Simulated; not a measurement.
# O8V4Cr4, PBE with on-site exact exchange: a self-consistent calculation at fixed positions

Program: an electronic-structure code (development build), plane waves with its own PAW datasets. The cell is a known structure type with other elements put in, at an estimated volume. It was generated, and needn't be a real material.

## Input

Lengths are in Å, energies in eV and positions fractional. Keys for the starting density, mixing and convergence are left out.

```yaml
crystal:
  lattice:
    - [3.05192607, 0.0, 0.0]
    - [-1.52596303, 2.64304909, 0.0]
    - [0.0, 0.0, 23.02570432]
  atoms:
    - { symbol: O, position: [0.3333, 0.6667, 0.0446] }
    - { symbol: O, position: [0.3333, 0.6667, 0.5446] }
    - { symbol: O, position: [0.6666, 0.3333, 0.2946] }
    - { symbol: O, position: [0.6666, 0.3333, 0.7946] }
    - { symbol: O, position: [0.3333, 0.6667, 0.2054] }
    - { symbol: O, position: [0.3333, 0.6667, 0.7054] }
    - { symbol: O, position: [0.6667, 0.3334, 0.4554] }
    - { symbol: O, position: [0.6667, 0.3334, 0.9554] }
    - { symbol: V, position: [0.3333, 0.6667, 0.125], spin: 2.0 }
    - { symbol: V, position: [0.3333, 0.6667, 0.625], spin: 2.0 }
    - { symbol: V, position: [0.6666, 0.3333, 0.375], spin: 2.0 }
    - { symbol: V, position: [0.6666, 0.3333, 0.875], spin: 2.0 }
    - { symbol: Cr, position: [0.0, 0.0, 0.0], spin: 3.0 }
    - { symbol: Cr, position: [0.0, 0.0, 0.5], spin: 3.0 }
    - { symbol: Cr, position: [0.0, 0.0, 0.25], spin: 3.0 }
    - { symbol: Cr, position: [0.0, 0.0, 0.75], spin: 3.0 }
kpoints:
  mp_grid: { grid: [7, 7, 1], shift: [0.0, 0.0, 0.5] }
magnetization:
  spin_polarized: true
scf:
  occupations: { method: fermi_dirac }
hamiltonian:
  pseudopotentials: { kind: paw }
  xc: pbe
  hubbard:
    projectors: all-electron-ortho-atomic
    sites:
      - { species: Cr, l: d, exx: { coeff: 0.31 } }
      - { species: V, l: d, exx: { coeff: 0.29 } }
basis:
  ecutwfc: 420
```

## Result

- Free energy: -29658.4935 eV per cell, -1853.6558 eV per atom (its zero depends on the PAW datasets)
- Energy extrapolated to zero smearing: -29658.4342 eV per cell
- Valence electrons: 156
- k-points at the start of the run: 25
- Spin: collinear
- Total spin moment of the cell: about 23.2 μB

Electrons near each atom are the smooth valence density's integral over a sphere (radii in Å: O 0.95, V 1.40, Cr 1.40). The spheres may overlap, only waves up to 11 Å⁻¹ are summed, and the values aren't ionic charges. The spin moments are the program's own, from other spheres that don't overlap.

| Atom | Electrons | Spin moment, μB |
|---|---|---|
| O 1 | 5.84 | -0.03 |
| O 2 | 5.84 | -0.03 |
| O 3 | 5.84 | -0.03 |
| O 4 | 5.84 | -0.03 |
| O 5 | 5.84 | -0.03 |
| O 6 | 5.84 | -0.03 |
| O 7 | 5.84 | -0.03 |
| O 8 | 5.84 | -0.03 |
| V 9 | 12.63 | 1.73 |
| V 10 | 12.63 | 1.73 |
| V 11 | 12.63 | 1.73 |
| V 12 | 12.63 | 1.73 |
| Cr 13 | 13.70 | 2.63 |
| Cr 14 | 13.70 | 2.63 |
| Cr 15 | 13.70 | 2.63 |
| Cr 16 | 13.70 | 2.63 |

Long-wave Fourier components of the smooth valence density, as its integral over the cell times exp(-iG·r), in electrons:

| h k l | d, Å | Re | Im |
|---|---|---|---|
| 0 0 4 | 5.756 | 23.0 | 0.00 |
| 0 0 8 | 2.878 | 46.9 | 0.00 |
| 0 1 0 | 2.643 | 2.44 | 0.02 |
| 1 0 0 | 2.643 | 2.43 | -0.26 |
| 1 -1 0 | 2.643 | 2.43 | -0.28 |
| 0 1 2 | 2.576 | 40.3 | 0.01 |
| 0 1 -2 | 2.576 | -40.3 | 0.00 |
| 1 0 2 | 2.576 | -40.3 | 0.12 |
| 1 0 -2 | 2.576 | 40.3 | -0.11 |
| 1 -1 2 | 2.576 | 40.3 | -0.12 |
| 1 -1 -2 | 2.576 | -40.3 | 0.12 |
| 0 1 4 | 2.402 | 38.7 | -0.01 |
| 0 1 -4 | 2.402 | 38.7 | -0.01 |
| 1 0 4 | 2.402 | 38.7 | 0.16 |

This state isn't known to be the ground state.
